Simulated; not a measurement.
# O4Hg2Cs3K, a composed functional: a self-consistent calculation at fixed positions

Program: an electronic-structure code (development build), plane waves with its own PAW datasets. The cell is a crystal's, with a point defect. It was generated, and needn't be a real material.

## Input

Lengths are in Å, energies in eV and positions fractional. Keys for the starting density, mixing and convergence are left out.

```yaml
crystal:
  lattice:
    - [-0.011382, 8.651695, 0.030178]
    - [4.332579, -0.005691, 0.018126]
    - [2.133213, 2.134913, -7.171313]
  atoms:
    - { symbol: O, position: [0.055628, 0.127319, 0.740879] }
    - { symbol: O, position: [0.552667, 0.138256, 0.743519] }
    - { symbol: O, position: [0.421277, 0.872191, 0.271258] }
    - { symbol: O, position: [0.943662, 0.854017, 0.302927] }
    - { symbol: Hg, position: [0.996871, 0.980895, 0.031849] }
    - { symbol: Hg, position: [0.493064, 0.970538, 0.019495] }
    - { symbol: Cs, position: [0.175579, 0.307121, 0.333345] }
    - { symbol: Cs, position: [0.676762, 0.335872, 0.308266] }
    - { symbol: K, position: [0.324852, 0.648056, 0.685408] }
    - { symbol: Cs, position: [0.841638, 0.645552, 0.684816] }
kpoints:
  mp_grid: { grid: [2, 4, 3], shift: [0.0, 0.5, 0.5] }
magnetization:
  spin_polarized: false
scf:
  occupations: { method: cold, width: 0.2663 }
  lower_state_search: "off"
hamiltonian:
  pseudopotentials: { kind: paw }
  xc: { exchange: r2scan, correlation: pbesol }
basis:
  ecutwfc: 500
```

## Result

- Free energy: -48597.6437 eV per cell, -4859.7644 eV per atom (its zero depends on the PAW datasets)
- Energy extrapolated to zero smearing: -48597.6437 eV per cell
- Valence electrons: 100
- k-points at the start of the run: 12
- Spin: not polarised

Electrons near each atom are the smooth valence density's integral over a sphere (radii in Å: O 0.95, Hg 1.40, Cs 1.40, K 1.40). The spheres may overlap, only waves up to 11 Å⁻¹ are summed, and the values aren't ionic charges.

| Atom | Electrons |
|---|---|
| O 1 | 5.56 |
| O 2 | 5.60 |
| O 3 | 5.76 |
| O 4 | 5.65 |
| Hg 5 | 18.79 |
| Hg 6 | 19.13 |
| Cs 7 | 6.73 |
| Cs 8 | 6.70 |
| K 9 | 7.81 |
| Cs 10 | 6.72 |

Long-wave Fourier components of the smooth valence density, as its integral over the cell times exp(-iG·r), in electrons:

| h k l | d, Å | Re | Im |
|---|---|---|---|
| 1 0 0 | 8.301 | 0.83 | -2.12 |
| 0 0 1 | 7.188 | 20.3 | -4.50 |
| 1 0 1 | 6.400 | -1.44 | -0.52 |
| 1 0 -1 | 4.804 | -2.55 | 1.91 |
| 0 1 0 | 4.158 | 33.6 | 5.03 |
| 2 0 0 | 4.150 | 34.4 | 4.93 |
| 0 1 1 | 4.139 | 32.8 | -3.49 |
| 2 0 1 | 4.134 | 31.8 | -3.28 |
| 1 -1 0 | 3.845 | -0.85 | -0.24 |
| 1 1 1 | 3.830 | -1.98 | -1.96 |
| 1 0 2 | 3.700 | -0.37 | 1.19 |
| 1 1 0 | 3.602 | 2.24 | -1.31 |
| 0 0 2 | 3.594 | -4.61 | -6.33 |
| 1 -1 -1 | 3.589 | 1.47 | 2.03 |

This state isn't known to be the ground state.
